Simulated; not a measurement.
# PrN, PBE +U with spin-orbit coupling: a self-consistent calculation at fixed positions

Program: an electronic-structure code (development build), plane waves with its own PAW datasets. The cell matches entry 1537954 of the Crystallography Open Database, at 1.061 times its volume per atom.

## Input

Lengths are in Å, energies in eV and positions fractional. Keys for the starting density, mixing and convergence are left out.

```yaml
crystal:
  lattice:
    - [0.0, 2.618663, 2.618663]
    - [2.618663, 0.0, 2.618663]
    - [2.618663, 2.618663, 0.0]
  atoms:
    - { symbol: Pr, position: [0.0, 0.0, 0.0], spin: 2, spin_axis: [0.0, 0.70711, 0.70711] }
    - { symbol: "N", position: [0.5, 0.5, 0.5] }
kpoints:
  mp_grid: { grid: [6, 6, 6], shift: [0.0, 0.0, 0.0] }
magnetization:
  noncollinear: true
  spin_orbit: true
scf:
  occupations: { method: fermi_dirac, width: 0.1455 }
hamiltonian:
  pseudopotentials: { kind: paw_fr }
  xc: pbe
  hubbard:
    projectors: all-electron-ortho-atomic
    sites: [{ species: Pr, l: f, u_eff: 6.0 }]
basis:
  ecutwfc: 420
```

## Result

- Free energy: -7326.8670 eV per cell, -3663.4335 eV per atom (its zero depends on the PAW datasets)
- Energy extrapolated to zero smearing: -7326.8571 eV per cell
- Valence electrons: 18
- k-points at the start of the run: 46
- Spin: spinor wavefunctions
- Total spin moment of the cell: about (0.0, 1.2, 1.2) μB

Electrons near each atom are the smooth valence density's integral over a sphere (radii in Å: Pr 1.40, N 1.02). The spheres may overlap, only waves up to 11 Å⁻¹ are summed, and the values aren't ionic charges. The spin moments are the program's own, under a smooth weight round each atom that overlaps its neighbours', so an atom can show some of a neighbour's spin and they needn't add up to the total.

| Atom | Electrons | Spin moment (x, y, z), μB |
|---|---|---|
| Pr 1 | 10.39 | 0.00, 1.15, 1.15 |
| N 2 | 4.72 | 0.00, -0.03, -0.03 |

Eigenvalues of the Hubbard occupation matrices (spin and orbital together):

- Pr 1 4f: 0.00 0.00 0.01 0.01 0.01 0.01 0.02 0.02 0.02 0.02 0.02 0.02 0.99 0.99

Long-wave Fourier components of the smooth valence density, as its integral over the cell times exp(-iG·r), in electrons:

| h k l | d, Å | Re | Im |
|---|---|---|---|
| 0 0 1 | 3.024 | 2.14 | 0.00 |
| 0 1 0 | 3.024 | 2.14 | 0.00 |
| 1 0 0 | 3.024 | 2.13 | 0.00 |
| 1 1 1 | 3.024 | 2.13 | 0.00 |
| 0 1 1 | 2.619 | 7.62 | 0.00 |
| 1 0 1 | 2.619 | 7.62 | 0.00 |
| 1 1 0 | 2.619 | 7.62 | 0.00 |
| 0 1 -1 | 1.852 | 3.60 | 0.00 |
| 1 0 -1 | 1.852 | 3.51 | 0.00 |
| 1 1 2 | 1.852 | 3.51 | 0.00 |
| 1 -1 0 | 1.852 | 3.51 | 0.00 |
| 1 2 1 | 1.852 | 3.51 | 0.00 |
| 2 1 1 | 1.852 | 3.54 | 0.00 |
| 0 1 2 | 1.579 | -0.28 | 0.00 |

A later search on this cell and these settings reached a state 4.5 meV per atom lower, so the state above isn't the ground state. An open f shell has many self-consistent states, and a run often ends in a higher one.
